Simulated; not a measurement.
# CrN, PBE: a self-consistent calculation at fixed positions

Program: an electronic-structure code (development build), plane waves with its own PAW datasets. The cell matches entry 1008956 of the Crystallography Open Database, at 1.046 times its volume per atom.

## Input

Lengths are in Å, energies in eV and positions fractional. Keys for the starting density, mixing and convergence are left out.

```yaml
crystal:
  lattice:
    - [0.0, 2.105265, 2.105265]
    - [2.105265, 0.0, 2.105265]
    - [2.105265, 2.105265, 0.0]
  atoms:
    - { symbol: Cr, position: [0.0, 0.0, 0.0] }
    - { symbol: "N", position: [0.5, 0.5, 0.5] }
kpoints:
  mp_grid: { grid: [7, 7, 7], shift: [0.0, 0.0, 0.0] }
magnetization:
  spin_polarized: false
scf:
  occupations: { method: fermi_dirac }
  lower_state_search: "off"
hamiltonian:
  pseudopotentials: { kind: paw }
  xc: pbe
basis:
  ecutwfc: 420
```

## Result

- Free energy: -3762.0333 eV per cell, -1881.0166 eV per atom (its zero depends on the PAW datasets)
- Energy extrapolated to zero smearing: -3761.9742 eV per cell
- Valence electrons: 19
- k-points at the start of the run: 20
- Spin: not polarised

Electrons near each atom are the smooth valence density's integral over a sphere (radii in Å: Cr 1.40, N 1.02). The spheres may overlap, only waves up to 11 Å⁻¹ are summed, and the values aren't ionic charges.

| Atom | Electrons |
|---|---|
| Cr 1 | 13.85 |
| N 2 | 4.92 |

Long-wave Fourier components of the smooth valence density, as its integral over the cell times exp(-iG·r), in electrons:

| h k l | d, Å | Re | Im |
|---|---|---|---|
| 0 0 1 | 2.431 | 5.23 | 0.00 |
| 0 1 0 | 2.431 | 5.23 | 0.00 |
| 1 0 0 | 2.431 | 5.23 | 0.00 |
| 1 1 1 | 2.431 | 5.23 | 0.00 |
| 0 1 1 | 2.105 | 9.18 | 0.00 |
| 1 0 1 | 2.105 | 9.18 | 0.00 |
| 1 1 0 | 2.105 | 9.18 | 0.00 |
| 0 1 -1 | 1.489 | 5.41 | 0.00 |
| 1 0 -1 | 1.489 | 5.41 | 0.00 |
| 1 1 2 | 1.489 | 5.41 | 0.00 |
| 1 2 1 | 1.489 | 5.41 | 0.00 |
| 1 -1 0 | 1.489 | 5.41 | 0.00 |
| 2 1 1 | 1.489 | 5.41 | 0.00 |
| 0 1 2 | 1.270 | 2.67 | 0.00 |

This state isn't known to be the ground state.
